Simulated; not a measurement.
# P2Co2Nb8, r2SCAN: a self-consistent calculation at fixed positions

Program: an electronic-structure code (development build), plane waves with its own PAW datasets. The cell is a slab in vacuum. It was generated, and needn't be a real material.

## Input

Lengths are in Å, energies in eV and positions fractional. Keys for the starting density, mixing and convergence are left out.

```yaml
crystal:
  lattice:
    - [7.777015, 0.0, 0.0]
    - [0.092305, -6.072793, 0.0]
    - [0.0, 0.0, 19.66678474]
  atoms:
    - { symbol: P, position: [0.825042, 0.54087, 0.54880434] }
    - { symbol: P, position: [0.599695, 0.520592, 0.44598574] }
    - { symbol: Co, position: [0.114807, 0.00232, 0.44880594] }
    - { symbol: Co, position: [0.307841, 0.034564, 0.54812865] }
    - { symbol: Nb, position: [0.909312, 0.656678, 0.43586015] }
    - { symbol: Nb, position: [0.794595, 0.164293, 0.46892817] }
    - { symbol: Nb, position: [0.515033, 0.379159, 0.56323349] }
    - { symbol: Nb, position: [0.60543, 0.872077, 0.53248315] }
    - { symbol: Nb, position: [0.108055, 0.38729, 0.52965931] }
    - { symbol: Nb, position: [0.003395, 0.875559, 0.56779921] }
    - { symbol: Nb, position: [0.297214, 0.67769, 0.46345911] }
    - { symbol: Nb, position: [0.410063, 0.172462, 0.4322008] }
kpoints:
  mp_grid: { grid: [3, 3, 1], shift: [0.0, 0.5, 0.0] }
magnetization:
  spin_polarized: false
scf:
  occupations: { method: fermi_dirac }
  lower_state_search: "off"
hamiltonian:
  pseudopotentials: { kind: paw }
  xc: r2scan
efield:
  axis: 3
  dipole_correction: true
basis:
  ecutwfc: 500
```

## Result

- Free energy: -48280.2615 eV per cell, -4023.3551 eV per atom (its zero depends on the PAW datasets)
- Energy extrapolated to zero smearing: -48280.0249 eV per cell
- Valence electrons: 148
- k-points at the start of the run: 5
- Spin: not polarised

Electrons near each atom are the smooth valence density's integral over a sphere (radii in Å: P 1.39, Co 1.39, Nb 1.40). The spheres may overlap, only waves up to 11 Å⁻¹ are summed, and the values aren't ionic charges.

| Atom | Electrons |
|---|---|
| P 1 | 5.04 |
| P 2 | 4.87 |
| Co 3 | 16.88 |
| Co 4 | 16.86 |
| Nb 5 | 11.30 |
| Nb 6 | 11.27 |
| Nb 7 | 11.19 |
| Nb 8 | 11.32 |
| Nb 9 | 11.35 |
| Nb 10 | 11.21 |
| Nb 11 | 11.34 |
| Nb 12 | 11.21 |

Long-wave Fourier components of the smooth valence density, as its integral over the cell times exp(-iG·r), in electrons:

| h k l | d, Å | Re | Im |
|---|---|---|---|
| 0 0 1 | 19.667 | -138 | -0.96 |
| 0 0 2 | 9.833 | 112 | 1.62 |
| 1 0 0 | 7.776 | 4.61 | -18.8 |
| 1 0 1 | 7.231 | -4.41 | 14.3 |
| 1 0 -1 | 7.231 | -4.31 | 21.1 |
| 0 0 3 | 6.556 | -74.9 | -1.76 |
| 1 0 2 | 6.099 | 3.58 | -8.15 |
| 1 0 -2 | 6.099 | 3.71 | -21.4 |
| 0 1 0 | 6.073 | 22.4 | -1.29 |
| 0 1 1 | 5.803 | -20.9 | 1.43 |
| 0 1 -1 | 5.803 | -21.5 | 1.16 |
| 0 1 2 | 5.167 | 17.0 | -1.50 |
| 0 1 -2 | 5.167 | 18.5 | -1.14 |
| 1 0 3 | 5.012 | -2.12 | 0.90 |

This state isn't known to be the ground state.
